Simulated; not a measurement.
# Pb2Co3S2, PBE with spin-orbit coupling: a self-consistent calculation at fixed positions

Program: an electronic-structure code (development build), plane waves with its own PAW datasets. The cell is a known structure type with other elements put in, then strained and with its atoms displaced. It was generated, and needn't be a real material.

## Input

Lengths are in Å, energies in eV and positions fractional. Keys for the starting density, mixing and convergence are left out.

```yaml
crystal:
  lattice:
    - [2.624179, -1.697672, -4.399244]
    - [-0.141841, 3.073906, -4.372455]
    - [2.815398, 1.644288, 4.535216]
  atoms:
    - { symbol: Pb, position: [0.019271, 0.98718, 0.070723] }
    - { symbol: Pb, position: [0.522748, 0.511776, 0.541701] }
    - { symbol: Co, position: [0.547686, 0.989955, 0.542704], spin: 3, spin_axis: [0.50405, 0.29438, 0.81196] }
    - { symbol: Co, position: [0.996427, 0.481369, 0.515432], spin: 3, spin_axis: [0.50405, 0.29438, 0.81196] }
    - { symbol: Co, position: [0.954557, 0.053754, 0.514508], spin: 3, spin_axis: [0.50405, 0.29438, 0.81196] }
    - { symbol: S, position: [0.279981, 0.314767, 0.898969] }
    - { symbol: S, position: [0.725304, 0.679564, 0.150339] }
kpoints:
  mp_grid: { grid: [4, 4, 4], shift: [0.5, 0.0, 0.0] }
magnetization:
  noncollinear: true
  spin_orbit: true
scf:
  occupations: { method: methfessel_paxton, width: 0.0868 }
hamiltonian:
  pseudopotentials: { kind: paw_fr }
  xc: pbe
basis:
  ecutwfc: 420
```

## Result

- Free energy: -41072.9951 eV per cell, -5867.5707 eV per atom (its zero depends on the PAW datasets)
- Energy extrapolated to zero smearing: -41072.9948 eV per cell
- Valence electrons: 91
- k-points at the start of the run: 64
- Spin: spinor wavefunctions
- Total spin moment of the cell: about (0.8, -0.8, -2.2) μB

Electrons near each atom are the smooth valence density's integral over a sphere (radii in Å: Pb 1.40, Co 1.39, S 1.32). The spheres may overlap, only waves up to 11 Å⁻¹ are summed, and the values aren't ionic charges. The spin moments are the program's own, under a smooth weight round each atom that overlaps its neighbours', so an atom can show some of a neighbour's spin and they needn't add up to the total.

| Atom | Electrons | Spin moment (x, y, z), μB |
|---|---|---|
| Pb 1 | 12.18 | 0.00, 0.00, 0.01 |
| Pb 2 | 12.25 | 0.00, 0.00, 0.01 |
| Co 3 | 16.79 | 0.39, -0.33, -0.90 |
| Co 4 | 17.07 | 0.19, -0.19, -0.58 |
| Co 5 | 17.08 | 0.16, -0.23, -0.70 |
| S 6 | 5.42 | 0.01, -0.01, -0.04 |
| S 7 | 5.45 | 0.01, -0.01, -0.04 |

Long-wave Fourier components of the smooth valence density, as its integral over the cell times exp(-iG·r), in electrons:

| h k l | d, Å | Re | Im |
|---|---|---|---|
| 0 0 1 | 4.498 | -38.4 | 4.01 |
| 1 0 0 | 4.446 | 13.4 | 9.06 |
| 1 1 -1 | 4.429 | 11.9 | 6.65 |
| 0 1 0 | 4.409 | 10.5 | -4.17 |
| 1 0 -1 | 3.936 | -0.76 | -4.07 |
| 0 1 -1 | 3.913 | -2.62 | 7.15 |
| 1 1 0 | 3.712 | -1.19 | -1.75 |
| 1 1 -2 | 2.792 | 2.60 | 2.01 |
| 1 -1 0 | 2.757 | 4.19 | 10.6 |
| 1 0 1 | 2.717 | 0.67 | -14.6 |
| 0 1 1 | 2.708 | 3.44 | 2.88 |
| 2 1 -1 | 2.694 | 5.82 | 4.24 |
| 1 2 -1 | 2.670 | 5.63 | 4.10 |
| 1 0 -2 | 2.374 | 5.58 | 5.60 |

This state isn't known to be the ground state.
